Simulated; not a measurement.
# OH2, PBE: a self-consistent calculation at fixed positions

Program: an electronic-structure code (development build), plane waves with its own PAW datasets. The system is an isolated atom, molecule or cluster in a periodic box.

## Input

Lengths are in Å, energies in eV and positions fractional. Keys for the starting density, mixing and convergence are left out.

```yaml
crystal:
  lattice:
    - [9.665768, 0.0, 0.0]
    - [0.0, 9.601574, 0.0]
    - [0.0, 0.0, 10.068457]
  atoms:
    - { symbol: O, position: [0.532933491, 0.460624662, 0.476043826] }
    - { symbol: H, position: [0.457565508, 0.539375338, 0.439265108] }
    - { symbol: H, position: [0.542434492, 0.502541632, 0.560734892] }
kpoints:
  mp_grid: { grid: [1, 1, 1], shift: [0.0, 0.0, 0.0] }
magnetization:
  spin_polarized: false
scf:
  occupations: { method: fermi_dirac }
  lower_state_search: "off"
hamiltonian:
  pseudopotentials: { kind: paw }
  xc: pbe
basis:
  ecutwfc: 420
```

## Result

- Free energy: -598.8082 eV per cell, -199.6027 eV per atom (its zero depends on the PAW datasets)
- Energy extrapolated to zero smearing: -598.8082 eV per cell
- Valence electrons: 8
- k-points at the start of the run: 1
- Spin: not polarised

Electrons near each atom are the smooth valence density's integral over a sphere (radii in Å: O 0.95, H 0.66). The spheres may overlap, only waves up to 11 Å⁻¹ are summed, and the values aren't ionic charges.

| Atom | Electrons |
|---|---|
| O 1 | 5.84 |
| H 2 | 0.76 |
| H 3 | 1.11 |

Long-wave Fourier components of the smooth valence density, as its integral over the cell times exp(-iG·r), in electrons:

| h k l | d, Å | Re | Im |
|---|---|---|---|
| 0 0 1 | 10.069 | -7.56 | -0.96 |
| 1 0 0 | 9.666 | -7.50 | 1.29 |
| 0 1 0 | 9.602 | -7.47 | -1.37 |
| 1 0 1 | 6.973 | 7.20 | -0.33 |
| 1 0 -1 | 6.973 | 7.00 | -2.13 |
| 0 1 1 | 6.949 | 6.90 | 2.21 |
| 0 1 -1 | 6.949 | 7.23 | 0.43 |
| 1 1 0 | 6.812 | 7.32 | 0.08 |
| 1 -1 0 | 6.812 | 6.70 | -2.51 |
| 1 1 1 | 5.642 | -6.87 | -0.98 |
| 1 1 -1 | 5.642 | -7.00 | 0.80 |
| 1 -1 1 | 5.642 | -6.58 | 1.63 |
| 1 -1 -1 | 5.642 | -6.10 | 3.18 |
| 0 0 2 | 5.034 | 6.40 | 1.71 |

This state isn't known to be the ground state.
